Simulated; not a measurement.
# BaMnO3, HSE06: a self-consistent calculation at fixed positions

Program: an electronic-structure code (development build), plane waves with its own PAW datasets. The cell is a known structure type with other elements put in, at an estimated volume. It was generated, and needn't be a real material.

## Input

Lengths are in Å, energies in eV and positions fractional. Keys for the starting density, mixing and convergence are left out.

```yaml
crystal:
  lattice:
    - [3.9671473, 0.0, 0.0]
    - [0.0, 3.9671473, 0.0]
    - [0.0, 0.0, 3.99950633]
  atoms:
    - { symbol: Ba, position: [0.0, 0.0, 0.0] }
    - { symbol: Mn, position: [0.5, 0.5, 0.522], spin: 4.5 }
    - { symbol: O, position: [0.5, 0.5, 0.979] }
    - { symbol: O, position: [0.5, 0.0, 0.488] }
    - { symbol: O, position: [0.0, 0.5, 0.488] }
kpoints:
  mp_grid: { grid: [3, 3, 3], shift: [0, 0, 0] }
magnetization:
  spin_polarized: true
scf:
  occupations: { method: fermi_dirac }
hamiltonian:
  pseudopotentials: { kind: paw }
  xc: hse06
basis:
  ecutwfc: 420
```

## Result

The hybrid ran on the mesh above. Its free energy and density were then corrected to a 5×5×5 mesh, by adding the change that a PBE run showed between the two meshes.

- Free energy: -11556.9355 eV per cell, -2311.3871 eV per atom (its zero depends on the PAW datasets)
- Valence electrons: 43
- k-points at the start of the run: 6
- Spin: collinear
- Total spin moment of the cell: about 3.0 μB

Electrons near each atom are the smooth valence density's integral over a sphere (radii in Å: Ba 1.40, Mn 1.40, O 0.95). The spheres may overlap, only waves up to 11 Å⁻¹ are summed, and the values aren't ionic charges. The spin moments are the program's own, from other spheres that don't overlap.

| Atom | Electrons | Spin moment, μB |
|---|---|---|
| Ba 1 | 7.43 | 0.00 |
| Mn 2 | 15.04 | 2.66 |
| O 3 | 5.70 | -0.01 |
| O 4 | 5.69 | -0.02 |
| O 5 | 5.69 | -0.02 |

Long-wave Fourier components of the smooth valence density, as the integral over the cell of the density times exp(-iG·r), in electrons:

| h k l | d, Å | Re | Im |
|---|---|---|---|
| 0 0 1 | 3.999 | -11.5 | 1.54 |
| 0 1 0 | 3.967 | -11.5 | 0.00 |
| 1 0 0 | 3.967 | -11.5 | 0.00 |
| 0 1 1 | 2.817 | 8.35 | -1.96 |
| 0 1 -1 | 2.817 | 8.35 | 1.96 |
| 1 0 1 | 2.817 | 8.35 | -1.96 |
| 1 0 -1 | 2.817 | 8.35 | 1.96 |
| 1 1 0 | 2.805 | 8.35 | 0.00 |
| 1 -1 0 | 2.805 | 8.35 | 0.00 |
| 1 1 1 | 2.297 | 4.17 | 2.23 |
| 1 1 -1 | 2.297 | 4.17 | -2.23 |
| 1 -1 1 | 2.297 | 4.17 | 2.23 |
| 1 -1 -1 | 2.297 | 4.17 | -2.23 |
| 0 0 2 | 2.000 | 16.9 | -0.30 |

This state isn't known to be the ground state. The atoms' spin moments are those before the correction to the finer mesh.
